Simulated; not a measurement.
# S8Rb2Bi4Cu2, PBE: a self-consistent calculation at fixed positions

Program: an electronic-structure code (development build), plane waves with its own PAW datasets. The cell is a known structure type with other elements put in, then strained and with its atoms displaced. It was generated, and needn't be a real material.

## Input

Lengths are in Å, energies in eV and positions fractional. Keys for the starting density, mixing and convergence are left out.

```yaml
crystal:
  lattice:
    - [3.915949, -0.049368, -0.066479]
    - [2.044105, -7.109376, 0.068792]
    - [0.237777, 0.209174, -14.464255]
  atoms:
    - { symbol: S, position: [0.289583, 0.486498, 0.632347] }
    - { symbol: S, position: [0.666796, 0.536751, 0.144302] }
    - { symbol: Rb, position: [0.128639, 0.73989, 0.008152] }
    - { symbol: Rb, position: [0.924194, 0.200543, 0.478986] }
    - { symbol: S, position: [0.991973, 0.984775, 0.728381] }
    - { symbol: S, position: [0.982117, 0.015996, 0.261593] }
    - { symbol: S, position: [0.245718, 0.475445, 0.360719] }
    - { symbol: S, position: [0.71546, 0.513059, 0.867407] }
    - { symbol: Bi, position: [0.357822, 0.253361, 0.805273] }
    - { symbol: Bi, position: [0.672293, 0.718442, 0.306044] }
    - { symbol: Bi, position: [0.599826, 0.708363, 0.69624] }
    - { symbol: Bi, position: [0.320174, 0.294022, 0.212084] }
    - { symbol: S, position: [0.353701, 0.193105, 0.000192] }
    - { symbol: S, position: [0.529888, 0.847666, 0.476727] }
    - { symbol: Cu, position: [0.132383, 0.693451, 0.503909] }
    - { symbol: Cu, position: [0.884011, 0.292146, 0.990945] }
kpoints:
  mp_grid: { grid: [5, 3, 2], shift: [0.5, 0.0, 0.0] }
magnetization:
  spin_polarized: false
scf:
  occupations: { method: fermi_dirac }
  lower_state_search: "off"
hamiltonian:
  pseudopotentials: { kind: paw }
  xc: pbe
basis:
  ecutwfc: 420
```

## Result

- Free energy: -76593.3864 eV per cell, -4787.0867 eV per atom (its zero depends on the PAW datasets)
- Energy extrapolated to zero smearing: -76593.3818 eV per cell
- Valence electrons: 164
- k-points at the start of the run: 16
- Spin: not polarised

Electrons near each atom are the smooth valence density's integral over a sphere (radii in Å: S 1.32, Rb 1.40, Bi 1.40, Cu 1.40). The spheres may overlap, only waves up to 11 Å⁻¹ are summed, and the values aren't ionic charges.

| Atom | Electrons |
|---|---|
| S 1 | 5.38 |
| S 2 | 5.33 |
| Rb 3 | 7.49 |
| Rb 4 | 7.48 |
| S 5 | 5.26 |
| S 6 | 5.23 |
| S 7 | 5.45 |
| S 8 | 5.31 |
| Bi 9 | 12.60 |
| Bi 10 | 12.72 |
| Bi 11 | 12.70 |
| Bi 12 | 12.72 |
| S 13 | 6.05 |
| S 14 | 5.44 |
| Cu 15 | 18.65 |
| Cu 16 | 19.27 |

Long-wave Fourier components of the smooth valence density, as its integral over the cell times exp(-iG·r), in electrons:

| h k l | d, Å | Re | Im |
|---|---|---|---|
| 0 0 1 | 14.453 | -2.71 | -1.76 |
| 0 0 2 | 7.227 | 5.89 | 5.89 |
| 0 1 0 | 7.081 | -24.1 | -0.60 |
| 0 1 -1 | 6.434 | -2.29 | -43.6 |
| 0 1 1 | 6.286 | -2.01 | -40.7 |
| 0 1 -2 | 5.134 | -10.8 | -1.48 |
| 0 1 2 | 4.985 | 2.95 | 2.81 |
| 0 0 3 | 4.818 | 5.33 | 2.75 |
| 0 1 -3 | 4.039 | -5.57 | 8.71 |
| 0 1 3 | 3.930 | 4.36 | -2.10 |
| 1 1 0 | 3.797 | -1.09 | -3.40 |
| 1 0 0 | 3.748 | 6.74 | -6.68 |
| 1 1 1 | 3.695 | 0.79 | -13.2 |
| 1 0 1 | 3.664 | 1.76 | 8.00 |

This state isn't known to be the ground state.
